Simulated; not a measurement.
# F12Cd2Sn2As, r2SCAN: a self-consistent calculation at fixed positions

Program: an electronic-structure code (development build), plane waves with its own PAW datasets. The cell is a crystal's, with a point defect. It was generated, and needn't be a real material.

## Input

Lengths are in Å, energies in eV and positions fractional. Keys for the starting density, mixing and convergence are left out.

```yaml
crystal:
  lattice:
    - [5.738733, 3.246764, -5.222018]
    - [-2.835717, 4.823929, 0.007752]
    - [2.806136, 1.598942, 5.135908]
  atoms:
    - { symbol: F, position: [0.092987, 0.916486, 0.329321] }
    - { symbol: F, position: [0.583636, 0.390596, 0.849712] }
    - { symbol: F, position: [0.393587, 0.785961, 0.660964] }
    - { symbol: F, position: [0.887264, 0.288083, 0.136562] }
    - { symbol: F, position: [0.287151, 0.277613, 0.525875] }
    - { symbol: F, position: [0.789715, 0.799973, 0.014032] }
    - { symbol: F, position: [0.40737, 0.595897, 0.17521] }
    - { symbol: F, position: [0.899874, 0.133744, 0.673278] }
    - { symbol: F, position: [0.112615, 0.682747, 0.849386] }
    - { symbol: F, position: [0.611088, 0.184777, 0.340515] }
    - { symbol: F, position: [0.21544, 0.202382, 0.989244] }
    - { symbol: F, position: [0.718502, 0.69753, 0.474501] }
    - { symbol: Cd, position: [0.997144, 0.489065, 0.494865] }
    - { symbol: Cd, position: [0.50674, 0.006122, 0.005325] }
    - { symbol: Sn, position: [0.990006, 0.006416, 0.992566] }
    - { symbol: Sn, position: [0.490535, 0.493993, 0.518644] }
    - { symbol: As, position: [0.812175, 0.001879, 0.395936] }
kpoints:
  mp_grid: { grid: [2, 3, 3], shift: [0.5, 0.5, 0.0] }
magnetization:
  spin_polarized: false
scf:
  occupations: { method: gaussian, width: 0.0811 }
  lower_state_search: "off"
hamiltonian:
  pseudopotentials: { kind: paw }
  xc: r2scan
total_charge: 1
basis:
  ecutwfc: 500
```

## Result

- Free energy: -43197.6049 eV per cell, -2541.0356 eV per atom (its zero depends on the PAW datasets)
- Energy extrapolated to zero smearing: -43197.6010 eV per cell
- Valence electrons: 166
- k-points at the start of the run: 9
- Spin: not polarised

Electrons near each atom are the smooth valence density's integral over a sphere (radii in Å: F 0.96, Cd 1.40, Sn 1.40, As 1.40). The spheres may overlap, only waves up to 11 Å⁻¹ are summed, and the values aren't ionic charges.

| Atom | Electrons |
|---|---|
| F 1 | 6.63 |
| F 2 | 6.64 |
| F 3 | 6.66 |
| F 4 | 6.69 |
| F 5 | 6.64 |
| F 6 | 6.68 |
| F 7 | 6.61 |
| F 8 | 6.75 |
| F 9 | 6.59 |
| F 10 | 6.70 |
| F 11 | 6.61 |
| F 12 | 6.70 |
| Cd 13 | 18.29 |
| Cd 14 | 18.20 |
| Sn 15 | 12.10 |
| Sn 16 | 12.00 |
| As 17 | 13.98 |

Long-wave Fourier components of the smooth valence density, as its integral over the cell times exp(-iG·r), in electrons:

| h k l | d, Å | Re | Im |
|---|---|---|---|
| 1 0 0 | 8.361 | 4.85 | 13.6 |
| 0 0 1 | 6.031 | -8.07 | -7.37 |
| 0 1 0 | 5.595 | 12.6 | -5.14 |
| 1 0 -1 | 5.164 | -20.7 | -3.42 |
| 1 -1 0 | 4.681 | 4.52 | 14.6 |
| 1 0 1 | 4.658 | 1.75 | -10.1 |
| 1 1 0 | 4.619 | 5.08 | 11.6 |
| 2 0 0 | 4.180 | 34.7 | 11.0 |
| 0 1 -1 | 4.117 | 37.4 | 9.84 |
| 0 1 1 | 4.086 | 31.0 | -9.98 |
| 1 -1 -1 | 3.800 | -8.58 | -5.19 |
| 1 1 -1 | 3.790 | -8.18 | -3.53 |
| 2 0 -1 | 3.624 | 3.82 | -13.6 |
| 1 -1 1 | 3.604 | 1.87 | -10.0 |

This state isn't known to be the ground state.
